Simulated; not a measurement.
# Tm3SiFe3Ga2, PBE: a self-consistent calculation at fixed positions

Program: an electronic-structure code (development build), plane waves with its own PAW datasets. The cell is a known structure type with other elements put in, then strained and with its atoms displaced. It was generated, and needn't be a real material.

## Input

Lengths are in Å, energies in eV and positions fractional. Keys for the starting density, mixing and convergence are left out.

```yaml
crystal:
  lattice:
    - [3.313409, 6.10192, -0.001885]
    - [-3.373191, 6.136435, -0.109005]
    - [0.065269, -0.039009, 4.115572]
  atoms:
    - { symbol: Tm, position: [0.583039, 0.397001, 0.48335] }
    - { symbol: Tm, position: [0.430975, 0.009087, 0.483569] }
    - { symbol: Tm, position: [0.997288, 0.562832, 0.470599] }
    - { symbol: Si, position: [0.999262, 0.026288, 0.483302] }
    - { symbol: Fe, position: [0.234946, 0.766897, 0.969188] }
    - { symbol: Fe, position: [0.743351, 0.000357, 0.023935] }
    - { symbol: Fe, position: [0.981532, 0.25769, 0.980826] }
    - { symbol: Ga, position: [0.359115, 0.298395, 0.988117] }
    - { symbol: Ga, position: [0.6718, 0.662478, 0.99338] }
kpoints:
  mp_grid: { grid: [3, 3, 5], shift: [0.5, 0.0, 0.0] }
magnetization:
  spin_polarized: false
scf:
  occupations: { method: fermi_dirac }
  lower_state_search: "off"
hamiltonian:
  pseudopotentials: { kind: paw }
  xc: pbe
basis:
  ecutwfc: 420
```

## Result

- Free energy: -60377.1135 eV per cell, -6708.5682 eV per atom (its zero depends on the PAW datasets)
- Energy extrapolated to zero smearing: -60376.4214 eV per cell
- Valence electrons: 147
- k-points at the start of the run: 23
- Spin: not polarised

Electrons near each atom are the smooth valence density's integral over a sphere (radii in Å: Tm 1.40, Si 1.40, Fe 1.40, Ga 1.40). The spheres may overlap, only waves up to 11 Å⁻¹ are summed, and the values aren't ionic charges.

| Atom | Electrons |
|---|---|
| Tm 1 | 20.99 |
| Tm 2 | 20.99 |
| Tm 3 | 20.91 |
| Si 4 | 3.33 |
| Fe 5 | 15.31 |
| Fe 6 | 15.53 |
| Fe 7 | 15.54 |
| Ga 8 | 12.35 |
| Ga 9 | 12.26 |

Long-wave Fourier components of the smooth valence density, as its integral over the cell times exp(-iG·r), in electrons:

| h k l | d, Å | Re | Im |
|---|---|---|---|
| 1 1 0 | 6.118 | -12.2 | 1.64 |
| 0 1 0 | 5.890 | -6.05 | -7.44 |
| 1 0 0 | 5.842 | -10.6 | 4.96 |
| 0 0 1 | 4.114 | 3.84 | -4.03 |
| 1 2 0 | 3.497 | -6.85 | -2.33 |
| 2 1 0 | 3.467 | -7.88 | -2.27 |
| 1 1 -1 | 3.443 | 11.2 | -6.83 |
| 0 1 -1 | 3.432 | 15.8 | 3.51 |
| 1 0 1 | 3.394 | 18.1 | 1.98 |
| 1 1 1 | 3.385 | 18.7 | 2.27 |
| 1 -1 0 | 3.342 | -18.1 | -12.2 |
| 1 0 -1 | 3.334 | 9.16 | 0.03 |
| 0 1 1 | 3.316 | 14.6 | 3.97 |
| 2 2 0 | 3.059 | 20.1 | 0.34 |

This state isn't known to be the ground state.
